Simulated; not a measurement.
# Ni2Sb2Ho2, PBE: a self-consistent calculation at fixed positions

Program: an electronic-structure code (development build), plane waves with its own PAW datasets. The cell is disordered. It was generated, and needn't be a real material.

## Input

Lengths are in Å, energies in eV and positions fractional. Keys for the starting density, mixing and convergence are left out.

```yaml
crystal:
  lattice:
    - [4.934647, 0.583244, 0.61713]
    - [0.614402, 5.20586, 1.034609]
    - [0.615498, 0.175337, 5.4599]
  atoms:
    - { symbol: Ni, position: [0.101773, 0.987215, 0.928742] }
    - { symbol: Ni, position: [0.567954, 0.989425, 0.643254] }
    - { symbol: Sb, position: [0.652075, 0.77223, 0.098808] }
    - { symbol: Sb, position: [0.626914, 0.282263, 0.083339] }
    - { symbol: Ho, position: [0.345638, 0.547715, 0.624103] }
    - { symbol: Ho, position: [0.078406, 0.16976, 0.391137] }
kpoints:
  mp_grid: { grid: [4, 4, 4], shift: [0.5, 0.0, 0.0] }
magnetization:
  spin_polarized: false
scf:
  occupations: { method: fermi_dirac }
  lower_state_search: "off"
hamiltonian:
  pseudopotentials: { kind: paw }
  xc: pbe
basis:
  ecutwfc: 420
```

## Result

- Free energy: -47282.6660 eV per cell, -7880.4443 eV per atom (its zero depends on the PAW datasets)
- Energy extrapolated to zero smearing: -47281.9531 eV per cell
- Valence electrons: 108
- k-points at the start of the run: 32
- Spin: not polarised

Electrons near each atom are the smooth valence density's integral over a sphere (radii in Å: Ni 1.38, Sb 1.40, Ho 1.40). The spheres may overlap, only waves up to 11 Å⁻¹ are summed, and the values aren't ionic charges.

| Atom | Electrons |
|---|---|
| Ni 1 | 17.56 |
| Ni 2 | 17.53 |
| Sb 3 | 13.30 |
| Sb 4 | 13.39 |
| Ho 5 | 19.00 |
| Ho 6 | 19.02 |

Long-wave Fourier components of the smooth valence density, as its integral over the cell times exp(-iG·r), in electrons:

| h k l | d, Å | Re | Im |
|---|---|---|---|
| 0 0 1 | 5.246 | -1.10 | 7.82 |
| 0 1 0 | 5.080 | 23.4 | -7.71 |
| 1 0 0 | 4.761 | -11.5 | -7.11 |
| 0 1 1 | 4.050 | -4.20 | 10.6 |
| 1 0 1 | 3.911 | 16.1 | 3.44 |
| 1 1 0 | 3.898 | 10.7 | -7.84 |
| 1 1 1 | 3.703 | -5.65 | -0.33 |
| 0 1 -1 | 3.348 | 19.2 | 3.42 |
| 1 0 -1 | 3.235 | -6.77 | 26.8 |
| 1 -1 0 | 3.163 | 15.9 | 17.0 |
| 1 1 -1 | 2.759 | 24.6 | -6.96 |
| 1 -1 1 | 2.719 | 0.45 | -36.6 |
| 1 -1 -1 | 2.699 | 11.1 | -16.7 |
| 0 0 2 | 2.623 | 14.0 | -17.0 |

This state isn't known to be the ground state.
